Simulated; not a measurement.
# Cl4BiAg2S2, a composed functional: a self-consistent calculation at fixed positions

Program: an electronic-structure code (development build), plane waves with its own PAW datasets. The cell is a crystal's, with a point defect. It was generated, and needn't be a real material.

## Input

Lengths are in Å, energies in eV and positions fractional. Keys for the starting density, mixing and convergence are left out.

```yaml
crystal:
  lattice:
    - [3.998502, 0.000864, 0.006237]
    - [1.997759, -6.916566, -0.02856]
    - [-0.013859, -0.040771, -8.873362]
  atoms:
    - { symbol: Cl, position: [0.339266, 0.300561, 0.439641] }
    - { symbol: Cl, position: [0.683136, 0.663756, 0.926717] }
    - { symbol: Cl, position: [0.666536, 0.676511, 0.56254] }
    - { symbol: Cl, position: [0.347178, 0.336497, 0.060738] }
    - { symbol: Bi, position: [0.73615, 0.564066, 0.25643] }
    - { symbol: Ag, position: [0.010341, 0.960921, 0.510839] }
    - { symbol: Ag, position: [0.049521, 0.008634, 0.985086] }
    - { symbol: S, position: [0.979721, 0.140336, 0.752515] }
    - { symbol: S, position: [0.042923, 0.864313, 0.240189] }
kpoints:
  mp_grid: { grid: [5, 3, 2], shift: [0.0, 0.5, 0.0] }
magnetization:
  spin_polarized: false
scf:
  occupations: { method: methfessel_paxton, width: 0.1092 }
  lower_state_search: "off"
hamiltonian:
  pseudopotentials: { kind: paw }
  xc:
    exchange: { pbe: { weight: 1.0, kappa: 0.625, mu: 0.2644 } }
    correlation: { pbe: { weight: 1.0, beta: 0.0383 } }
basis:
  ecutwfc: 420
```

## Result

- Free energy: -33936.5422 eV per cell, -3770.7269 eV per atom (its zero depends on the PAW datasets)
- Energy extrapolated to zero smearing: -33936.5403 eV per cell
- Valence electrons: 93
- k-points at the start of the run: 16
- Spin: not polarised

Electrons near each atom are the smooth valence density's integral over a sphere (radii in Å: Cl 1.28, Bi 1.40, Ag 1.40, S 1.32). The spheres may overlap, only waves up to 11 Å⁻¹ are summed, and the values aren't ionic charges.

| Atom | Electrons |
|---|---|
| Cl 1 | 6.08 |
| Cl 2 | 6.03 |
| Cl 3 | 6.09 |
| Cl 4 | 6.09 |
| Bi 5 | 12.46 |
| Ag 6 | 17.84 |
| Ag 7 | 17.95 |
| S 8 | 5.09 |
| S 9 | 5.23 |

Long-wave Fourier components of the smooth valence density, as its integral over the cell times exp(-iG·r), in electrons:

| h k l | d, Å | Re | Im |
|---|---|---|---|
| 0 0 1 | 8.873 | -0.34 | -10.0 |
| 0 1 0 | 6.917 | 17.8 | 7.84 |
| 0 1 1 | 5.480 | 3.24 | 8.02 |
| 0 1 -1 | 5.431 | -3.79 | -17.4 |
| 0 0 2 | 4.436 | 25.8 | 1.74 |
| 1 0 0 | 3.842 | 25.1 | 4.11 |
| 1 1 0 | 3.841 | 20.4 | -11.9 |
| 0 1 2 | 3.750 | 27.2 | -1.54 |
| 0 1 -2 | 3.719 | 25.6 | -1.75 |
| 1 0 -1 | 3.533 | -2.60 | -6.77 |
| 1 1 -1 | 3.525 | -0.75 | -10.6 |
| 1 1 1 | 3.524 | 1.75 | -1.99 |
| 1 0 1 | 3.518 | 2.29 | -0.31 |
| 0 2 0 | 3.458 | 21.1 | -2.08 |

This state isn't known to be the ground state.
